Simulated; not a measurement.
# Ni2O6Y2, r2SCAN +U: a self-consistent calculation at fixed positions

Program: an electronic-structure code (development build), plane waves with its own PAW datasets. The cell is a known structure type with other elements put in, at an estimated volume. It was generated, and needn't be a real material.

## Input

Lengths are in Å, energies in eV and positions fractional. Keys for the starting density, mixing and convergence are left out.

```yaml
crystal:
  lattice:
    - [0.0, 3.90865774, 3.90865774]
    - [3.90865774, 0.0, 3.90865774]
    - [3.90865774, 3.90865774, 0.0]
  atoms:
    - { symbol: Ni, position: [0.0, 0.0, 0.0], spin: 3.0 }
    - { symbol: Ni, position: [0.5, 0.5, 0.5], spin: 3.0 }
    - { symbol: O, position: [0.75, 0.25, 0.25] }
    - { symbol: O, position: [0.25, 0.75, 0.75] }
    - { symbol: O, position: [0.25, 0.75, 0.25] }
    - { symbol: O, position: [0.75, 0.25, 0.75] }
    - { symbol: O, position: [0.25, 0.25, 0.75] }
    - { symbol: O, position: [0.75, 0.75, 0.25] }
    - { symbol: "Y", position: [0.25, 0.25, 0.25] }
    - { symbol: "Y", position: [0.75, 0.75, 0.75] }
kpoints:
  mp_grid: { grid: [4, 4, 4], shift: [0.0, 0.0, 0.0] }
magnetization:
  spin_polarized: true
scf:
  occupations: { method: fermi_dirac }
hamiltonian:
  pseudopotentials: { kind: paw }
  xc: r2scan
  hubbard:
    projectors: all-electron-ortho-atomic
    sites: [{ species: Ni, l: d, u_eff: 6.91 }]
basis:
  ecutwfc: 500
```

## Result

- Free energy: -22823.9137 eV per cell, -2282.3914 eV per atom (its zero depends on the PAW datasets)
- Energy extrapolated to zero smearing: -22823.8847 eV per cell
- Valence electrons: 94
- k-points at the start of the run: 8
- Spin: collinear
- Total spin moment of the cell: about 2.0 μB

Electrons near each atom are the smooth valence density's integral over a sphere (radii in Å: Ni 1.38, O 0.95, Y 1.40). The spheres may overlap, only waves up to 11 Å⁻¹ are summed, and the values aren't ionic charges. The spin moments are the program's own, from other spheres that don't overlap.

| Atom | Electrons | Spin moment, μB |
|---|---|---|
| Ni 1 | 18.30 | 1.50 |
| Ni 2 | 18.30 | 1.50 |
| O 3 | 5.67 | -0.19 |
| O 4 | 5.67 | -0.19 |
| O 5 | 5.67 | -0.19 |
| O 6 | 5.67 | -0.19 |
| O 7 | 5.67 | -0.19 |
| O 8 | 5.67 | -0.19 |
| Y 9 | 8.45 | 0.01 |
| Y 10 | 8.45 | 0.01 |

Long-wave Fourier components of the smooth valence density, as the integral over the cell of the density times exp(-iG·r), in electrons:

| h k l | d, Å | Re | Im |
|---|---|---|---|
| 0 1 1 | 3.909 | 26.8 | 0.00 |
| 1 0 1 | 3.909 | 26.8 | 0.00 |
| 1 1 0 | 3.909 | 26.8 | 0.00 |
| 0 1 -1 | 2.764 | 26.5 | 0.00 |
| 1 0 -1 | 2.764 | 26.5 | 0.00 |
| 1 1 2 | 2.764 | 26.5 | 0.00 |
| 1 2 1 | 2.764 | 26.5 | 0.00 |
| 1 -1 0 | 2.764 | 26.5 | 0.00 |
| 2 1 1 | 2.764 | 26.5 | 0.00 |
| 0 0 2 | 2.257 | -5.34 | 0.00 |
| 0 2 0 | 2.257 | -5.34 | 0.00 |
| 2 0 0 | 2.257 | -5.34 | 0.00 |
| 2 2 2 | 2.257 | -5.34 | 0.00 |
| 0 2 2 | 1.954 | 43.3 | 0.00 |

This state isn't known to be the ground state.
